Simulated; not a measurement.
# Cr2O8Al2, a composed functional: a self-consistent calculation at fixed positions

Program: an electronic-structure code (development build), plane waves with its own PAW datasets. The cell is a known structure type with other elements put in, at an estimated volume. It was generated, and needn't be a real material.

## Input

Lengths are in Å, energies in eV and positions fractional. Keys for the starting density, mixing and convergence are left out.

```yaml
crystal:
  lattice:
    - [2.80266299, 4.13151161, 0.0]
    - [2.80266299, -4.13151161, 0.0]
    - [0.0, 0.0, -6.01706767]
  atoms:
    - { symbol: Cr, position: [0.0, 0.0, 0.0] }
    - { symbol: Cr, position: [0.0, 0.0, 0.5] }
    - { symbol: O, position: [0.241, 0.759, 0.974] }
    - { symbol: O, position: [0.759, 0.241, 0.474] }
    - { symbol: O, position: [0.759, 0.241, 0.026] }
    - { symbol: O, position: [0.241, 0.759, 0.526] }
    - { symbol: O, position: [0.726, 0.776, 0.75] }
    - { symbol: O, position: [0.274, 0.224, 0.25] }
    - { symbol: O, position: [0.776, 0.726, 0.25] }
    - { symbol: O, position: [0.224, 0.274, 0.75] }
    - { symbol: Al, position: [0.355, 0.645, 0.75] }
    - { symbol: Al, position: [0.645, 0.355, 0.25] }
kpoints:
  mp_grid: { grid: [4, 4, 3], shift: [0.0, 0.0, 0.5] }
magnetization:
  spin_polarized: false
scf:
  occupations: { method: fermi_dirac }
  lower_state_search: "off"
hamiltonian:
  pseudopotentials: { kind: paw }
  xc: { exchange: { pbe: 0.89, rpw86: 0.11 }, correlation: pbe }
basis:
  ecutwfc: 420
```

## Result

- Free energy: -12382.6102 eV per cell, -1031.8842 eV per atom (its zero depends on the PAW datasets)
- Energy extrapolated to zero smearing: -12382.4832 eV per cell
- Valence electrons: 82
- k-points at the start of the run: 14
- Spin: not polarised

Electrons near each atom are the smooth valence density's integral over a sphere (radii in Å: Cr 1.40, O 0.95, Al 1.40). The spheres may overlap, only waves up to 11 Å⁻¹ are summed, and the values aren't ionic charges.

| Atom | Electrons |
|---|---|
| Cr 1 | 13.54 |
| Cr 2 | 13.54 |
| O 3 | 5.65 |
| O 4 | 5.65 |
| O 5 | 5.65 |
| O 6 | 5.65 |
| O 7 | 5.69 |
| O 8 | 5.69 |
| O 9 | 5.69 |
| O 10 | 5.69 |
| Al 11 | 5.44 |
| Al 12 | 5.44 |

Long-wave Fourier components of the smooth valence density, as its integral over the cell times exp(-iG·r), in electrons:

| h k l | d, Å | Re | Im |
|---|---|---|---|
| 0 1 0 | 4.639 | 22.3 | 0.00 |
| 1 0 0 | 4.639 | 22.3 | 0.00 |
| 1 -1 0 | 4.131 | 19.8 | 0.00 |
| 0 1 1 | 3.674 | -4.53 | 0.00 |
| 0 1 -1 | 3.674 | 4.53 | 0.00 |
| 1 0 1 | 3.674 | 4.53 | 0.00 |
| 1 0 -1 | 3.674 | -4.53 | 0.00 |
| 1 -1 1 | 3.406 | -6.81 | 0.00 |
| 1 -1 -1 | 3.406 | 6.81 | 0.00 |
| 0 0 2 | 3.009 | 16.3 | 0.00 |
| 1 1 0 | 2.803 | 18.0 | 0.00 |
| 0 1 2 | 2.524 | 17.2 | 0.00 |
| 0 1 -2 | 2.524 | 17.2 | 0.00 |
| 1 0 2 | 2.524 | 17.2 | 0.00 |

This state isn't known to be the ground state.
